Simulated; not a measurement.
# S4Te4, PBE: a self-consistent calculation at fixed positions

Program: an electronic-structure code (development build), plane waves with its own PAW datasets. The cell is a known structure type with other elements put in, at an estimated volume. It was generated, and needn't be a real material.

## Input

Lengths are in Å, energies in eV and positions fractional. Keys for the starting density, mixing and convergence are left out.

```yaml
crystal:
  lattice:
    - [0.0, 3.757136, 0.0]
    - [6.910093, -1.878568, 0.0]
    - [-0.259936, 1.878568, -8.484308]
  atoms:
    - { symbol: S, position: [0.65374, 0.12497, 0.81749] }
    - { symbol: S, position: [0.34626, 0.87503, 0.18251] }
    - { symbol: Te, position: [0.92917, 0.69017, 0.83183] }
    - { symbol: Te, position: [0.07083, 0.30983, 0.16817] }
    - { symbol: S, position: [0.11073, 0.77307, 0.55161] }
    - { symbol: S, position: [0.88927, 0.22693, 0.44839] }
    - { symbol: Te, position: [0.30659, 0.42726, 0.81408] }
    - { symbol: Te, position: [0.69341, 0.57274, 0.18592] }
kpoints:
  mp_grid: { grid: [5, 3, 2], shift: [0.5, 0.0, 0.0] }
magnetization:
  spin_polarized: false
scf:
  occupations: { method: fermi_dirac, width: 0.0285 }
  lower_state_search: "off"
hamiltonian:
  pseudopotentials: { kind: paw }
  xc: pbe
basis:
  ecutwfc: 420
```

## Result

- Free energy: -31521.9283 eV per cell, -3940.2410 eV per atom (its zero depends on the PAW datasets)
- Energy extrapolated to zero smearing: -31521.9107 eV per cell
- Valence electrons: 88
- k-points at the start of the run: 16
- Spin: not polarised

Electrons near each atom are the smooth valence density's integral over a sphere (radii in Å: S 1.32, Te 1.40). The spheres may overlap, only waves up to 11 Å⁻¹ are summed, and the values aren't ionic charges.

| Atom | Electrons |
|---|---|
| S 1 | 5.00 |
| S 2 | 5.00 |
| Te 3 | 14.19 |
| Te 4 | 14.19 |
| S 5 | 4.99 |
| S 6 | 4.99 |
| Te 7 | 14.15 |
| Te 8 | 14.15 |

Long-wave Fourier components of the smooth valence density, as its integral over the cell times exp(-iG·r), in electrons:

| h k l | d, Å | Re | Im |
|---|---|---|---|
| 0 0 1 | 8.484 | 20.1 | 0.00 |
| 0 1 0 | 6.907 | -26.8 | 0.00 |
| 0 1 -1 | 5.439 | -5.03 | 0.00 |
| 0 1 1 | 5.278 | -19.8 | 0.00 |
| 0 0 2 | 4.242 | -27.2 | 0.00 |
| 0 1 -2 | 3.665 | 17.7 | 0.00 |
| 0 1 2 | 3.566 | 12.2 | 0.00 |
| 1 0 0 | 3.551 | 13.0 | 0.00 |
| 1 -1 1 | 3.551 | 13.0 | 0.00 |
| 1 0 1 | 3.540 | 7.03 | 0.00 |
| 1 -1 0 | 3.540 | 7.03 | 0.00 |
| 0 2 0 | 3.453 | -8.36 | 0.00 |
| 0 2 -1 | 3.233 | 0.66 | 0.00 |
| 0 2 1 | 3.165 | 4.75 | 0.00 |

This state isn't known to be the ground state.
